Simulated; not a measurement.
# B2Lu, PBE0 with spin-orbit coupling: a self-consistent calculation at fixed positions

Program: an electronic-structure code (development build), plane waves with its own PAW datasets. The cell matches entry 1510749 of the Crystallography Open Database, at 1.045 times its volume per atom.

## Input

Lengths are in Å, energies in eV and positions fractional. Keys for the starting density, mixing and convergence are left out.

```yaml
crystal:
  lattice:
    - [3.292485, 0.0, 0.0]
    - [-1.646242, 2.851376, 0.0]
    - [0.0, 0.0, 3.76126]
  atoms:
    - { symbol: B, position: [0.3333, 0.6667, 0.5] }
    - { symbol: B, position: [0.6666, 0.3333, 0.5] }
    - { symbol: Lu, position: [0.0, 0.0, 0.0] }
kpoints:
  mp_grid: { grid: [4, 4, 3], shift: [0, 0, 0] }
magnetization:
  noncollinear: true
  spin_orbit: true
scf:
  occupations: { method: fermi_dirac, width: 0.0144 }
hamiltonian:
  pseudopotentials: { kind: paw_fr }
  xc: pbe0
basis:
  ecutwfc: 420
```

## Result

The hybrid ran on the mesh above. Its free energy and density were then corrected to a 6×6×5 mesh, by adding the change that a PBE run showed between the two meshes.

- Free energy: -15045.5152 eV per cell, -5015.1717 eV per atom (its zero depends on the PAW datasets)
- Valence electrons: 31
- k-points at the start of the run: 14
- Spin: spinor wavefunctions, with every site's spin moment under 0.01 μB

Electrons near each atom are the smooth valence density's integral over a sphere (radii in Å: B 1.15, Lu 1.40). The spheres may overlap, only waves up to 11 Å⁻¹ are summed, and the values aren't ionic charges.

| Atom | Electrons |
|---|---|
| B 1 | 2.96 |
| B 2 | 2.96 |
| Lu 3 | 23.09 |

Long-wave Fourier components of the smooth valence density, as its integral over the cell times exp(-iG·r), in electrons:

| h k l | d, Å | Re | Im |
|---|---|---|---|
| 0 0 1 | 3.761 | 15.6 | 0.00 |
| 0 1 0 | 2.851 | 15.4 | 0.00 |
| 1 0 0 | 2.851 | 15.4 | 0.00 |
| 1 -1 0 | 2.851 | 15.4 | 0.00 |
| 0 1 1 | 2.272 | 14.9 | 0.00 |
| 0 1 -1 | 2.272 | 14.9 | 0.00 |
| 1 0 1 | 2.272 | 14.9 | 0.00 |
| 1 0 -1 | 2.272 | 14.9 | 0.00 |
| 1 -1 1 | 2.272 | 14.9 | 0.00 |
| 1 -1 -1 | 2.272 | 14.9 | 0.00 |
| 0 0 2 | 1.881 | 12.4 | 0.00 |
| 1 -2 0 | 1.646 | 10.1 | 0.00 |
| 1 1 0 | 1.646 | 10.1 | 0.00 |
| 2 -1 0 | 1.646 | 10.1 | 0.00 |

This state isn't known to be the ground state.
